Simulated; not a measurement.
# Cd2Ti2O6, r2SCAN: a self-consistent calculation at fixed positions

Program: an electronic-structure code (development build), plane waves with its own PAW datasets. The cell matches entry 1010902 of the Crystallography Open Database, at 1.004 times its volume per atom.

## Input

Lengths are in Å, energies in eV and positions fractional. Keys for the starting density, mixing and convergence are left out.

```yaml
crystal:
  lattice:
    - [3.75504689, 0.0, 3.75504689]
    - [0.0, 3.75504689, 0.0]
    - [3.75504689, 0.0, -3.75504689]
  atoms:
    - { symbol: Cd, position: [0.0, 0.0, 0.0] }
    - { symbol: Cd, position: [0.5, 0.0, 0.5] }
    - { symbol: Ti, position: [0.0, 0.5, 0.5], spin: 1.0 }
    - { symbol: Ti, position: [0.5, 0.5, 0.0], spin: 1.0 }
    - { symbol: O, position: [0.25, 0.0, 0.75] }
    - { symbol: O, position: [0.75, 0.0, 0.25] }
    - { symbol: O, position: [0.25, 0.0, 0.25] }
    - { symbol: O, position: [0.75, 0.0, 0.75] }
    - { symbol: O, position: [0.0, 0.5, 0.0] }
    - { symbol: O, position: [0.5, 0.5, 0.5] }
kpoints:
  mp_grid: { grid: [4, 5, 4], shift: [0.0, 0.5, 0.0] }
magnetization:
  spin_polarized: true
scf:
  occupations: { method: fermi_dirac, width: 0.0121 }
hamiltonian:
  pseudopotentials: { kind: paw }
  xc: r2scan
basis:
  ecutwfc: 500
```

## Result

- Free energy: -24942.9562 eV per cell, -2494.2956 eV per atom (its zero depends on the PAW datasets)
- Energy extrapolated to zero smearing: -24942.9551 eV per cell
- Valence electrons: 100
- k-points at the start of the run: 18
- Spin: collinear
- Total spin moment of the cell: about 3.0 μB

Electrons near each atom are the smooth valence density's integral over a sphere (radii in Å: Cd 1.40, Ti 1.40, O 0.95). The spheres may overlap, only waves up to 11 Å⁻¹ are summed, and the values aren't ionic charges. The spin moments are the program's own, from other spheres that don't overlap.

| Atom | Electrons | Spin moment, μB |
|---|---|---|
| Cd 1 | 20.85 | 0.00 |
| Cd 2 | 20.85 | 0.00 |
| Ti 3 | 10.24 | 1.35 |
| Ti 4 | 10.24 | 1.35 |
| O 5 | 5.83 | -0.02 |
| O 6 | 5.83 | -0.02 |
| O 7 | 5.83 | -0.02 |
| O 8 | 5.83 | -0.02 |
| O 9 | 5.82 | -0.03 |
| O 10 | 5.82 | -0.03 |

Long-wave Fourier components of the smooth valence density, as the integral over the cell of the density times exp(-iG·r), in electrons:

| h k l | d, Å | Re | Im |
|---|---|---|---|
| 0 1 0 | 3.755 | 23.8 | 0.00 |
| 1 0 1 | 3.755 | 23.8 | 0.00 |
| 1 0 -1 | 3.755 | 23.8 | 0.00 |
| 0 0 2 | 2.655 | 29.1 | 0.00 |
| 1 1 1 | 2.655 | 29.2 | 0.00 |
| 1 1 -1 | 2.655 | 29.2 | 0.00 |
| 1 -1 1 | 2.655 | 29.2 | 0.00 |
| 1 -1 -1 | 2.655 | 29.2 | 0.00 |
| 2 0 0 | 2.655 | 29.1 | 0.00 |
| 0 1 2 | 2.168 | -10.6 | 0.00 |
| 0 1 -2 | 2.168 | -10.6 | 0.00 |
| 2 1 0 | 2.168 | -10.6 | 0.00 |
| 2 -1 0 | 2.168 | -10.6 | 0.00 |
| 0 2 0 | 1.877 | 43.1 | 0.00 |

This state isn't known to be the ground state.
